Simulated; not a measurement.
# CdF3V, r2SCAN: a self-consistent calculation at fixed positions

Program: an electronic-structure code (development build), plane waves with its own PAW datasets. The cell is a known structure type with other elements put in, at an estimated volume. It was generated, and needn't be a real material.

## Input

Lengths are in Å, energies in eV and positions fractional. Keys for the starting density, mixing and convergence are left out.

```yaml
crystal:
  lattice:
    - [3.828109, 0.0, 0.0]
    - [0.0, 3.828109, 0.0]
    - [0.0, 0.0, 3.828109]
  atoms:
    - { symbol: Cd, position: [0.0, 0.0, 0.0] }
    - { symbol: F, position: [0.5, 0.5, 0.0] }
    - { symbol: F, position: [0.0, 0.5, 0.5] }
    - { symbol: F, position: [0.5, 0.0, 0.5] }
    - { symbol: V, position: [0.5, 0.5, 0.5] }
kpoints:
  mp_grid: { grid: [5, 5, 5], shift: [0.5, 0.5, 0.5] }
magnetization:
  spin_polarized: false
scf:
  occupations: { method: methfessel_paxton, width: 0.0424 }
  lower_state_search: "off"
hamiltonian:
  pseudopotentials: { kind: paw }
  xc: r2scan
basis:
  ecutwfc: 500
```

## Result

- Free energy: -13614.6502 eV per cell, -2722.9300 eV per atom (its zero depends on the PAW datasets)
- Energy extrapolated to zero smearing: -13614.6494 eV per cell
- Valence electrons: 54
- k-points at the start of the run: 10
- Spin: not polarised

Electrons near each atom are the smooth valence density's integral over a sphere (radii in Å: Cd 1.40, F 0.96, V 1.40). The spheres may overlap, only waves up to 11 Å⁻¹ are summed, and the values aren't ionic charges.

| Atom | Electrons |
|---|---|
| Cd 1 | 18.72 |
| F 2 | 6.82 |
| F 3 | 6.82 |
| F 4 | 6.82 |
| V 5 | 13.32 |

Long-wave Fourier components of the smooth valence density, as its integral over the cell times exp(-iG·r), in electrons:

| h k l | d, Å | Re | Im |
|---|---|---|---|
| 0 0 1 | 3.828 | -0.11 | 0.00 |
| 0 1 0 | 3.828 | -0.11 | 0.00 |
| 1 0 0 | 3.828 | -0.11 | 0.00 |
| 0 1 1 | 2.707 | 15.1 | 0.00 |
| 0 1 -1 | 2.707 | 15.1 | 0.00 |
| 1 0 1 | 2.707 | 15.1 | 0.00 |
| 1 0 -1 | 2.707 | 15.1 | 0.00 |
| 1 1 0 | 2.707 | 15.1 | 0.00 |
| 1 -1 0 | 2.707 | 15.1 | 0.00 |
| 1 1 1 | 2.210 | 17.2 | 0.00 |
| 1 1 -1 | 2.210 | 17.2 | 0.00 |
| 1 -1 1 | 2.210 | 17.2 | 0.00 |
| 1 -1 -1 | 2.210 | 17.2 | 0.00 |
| 0 0 2 | 1.914 | 25.7 | 0.00 |

This state isn't known to be the ground state.
